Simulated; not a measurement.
# Ge4W2, a composed functional: a self-consistent calculation at fixed positions

Program: an electronic-structure code (development build), plane waves with its own PAW datasets. The cell is strained, with displaced atoms. It was generated, and needn't be a real material.

## Input

Lengths are in Å, energies in eV and positions fractional. Keys for the starting density, mixing and convergence are left out.

```yaml
crystal:
  lattice:
    - [-0.106955, 6.762212, -0.043069]
    - [3.356256, -0.053477, -0.007737]
    - [1.660934, 1.690382, -4.153084]
  atoms:
    - { symbol: Ge, position: [0.173261, 0.355274, 0.320735] }
    - { symbol: Ge, position: [0.65138, 0.359361, 0.408877] }
    - { symbol: Ge, position: [0.33548, 0.629789, 0.664668] }
    - { symbol: Ge, position: [0.814179, 0.701464, 0.678338] }
    - { symbol: W, position: [0.99413, 0.992914, 0.991047] }
    - { symbol: W, position: [0.504214, 8.7e-05, 0.979298] }
kpoints:
  mp_grid: { grid: [2, 4, 3], shift: [0, 0, 0] }
magnetization:
  spin_polarized: false
scf:
  occupations: { method: gaussian, width: 0.0149 }
hamiltonian:
  pseudopotentials: { kind: paw }
  xc: { exchange: pbe, correlation: pbe, exx: { coeff: 0.155 } }
basis:
  ecutwfc: 420
```

## Result

The hybrid ran on the mesh above. Its free energy and density were then corrected to a 3×6×4 mesh, by adding the change that a PBE run showed between the two meshes.

- Free energy: -37947.8205 eV per cell, -6324.6368 eV per atom (its zero depends on the PAW datasets)
- Valence electrons: 84
- k-points at the start of the run: 14
- Spin: not polarised

Electrons near each atom are the smooth valence density's integral over a sphere (radii in Å: Ge 1.40, W 1.40). The spheres may overlap, only waves up to 11 Å⁻¹ are summed, and the values aren't ionic charges.

| Atom | Electrons |
|---|---|
| Ge 1 | 13.12 |
| Ge 2 | 13.39 |
| Ge 3 | 13.28 |
| Ge 4 | 13.35 |
| W 5 | 12.33 |
| W 6 | 12.61 |

Long-wave Fourier components of the smooth valence density, as its integral over the cell times exp(-iG·r), in electrons:

| h k l | d, Å | Re | Im |
|---|---|---|---|
| 1 0 0 | 6.229 | -2.97 | 0.62 |
| 1 0 1 | 4.302 | -0.81 | -5.31 |
| 0 0 1 | 4.138 | -5.44 | 5.44 |
| 2 0 1 | 3.143 | -0.46 | 2.05 |
| 2 0 0 | 3.115 | -5.10 | -1.50 |
| 0 1 1 | 3.115 | 1.99 | 4.19 |
| 0 1 0 | 3.104 | -6.79 | 1.54 |
| 1 -1 0 | 2.994 | 6.12 | 2.58 |
| 1 0 -1 | 2.958 | 7.99 | 0.34 |
| 1 1 1 | 2.926 | -6.08 | 1.34 |
| 1 -1 -1 | 2.664 | -1.81 | 0.58 |
| 1 1 0 | 2.603 | -0.12 | 4.47 |
| 2 -1 0 | 2.420 | 42.9 | 4.85 |
| 2 1 1 | 2.344 | 42.0 | -2.07 |

This state isn't known to be the ground state.
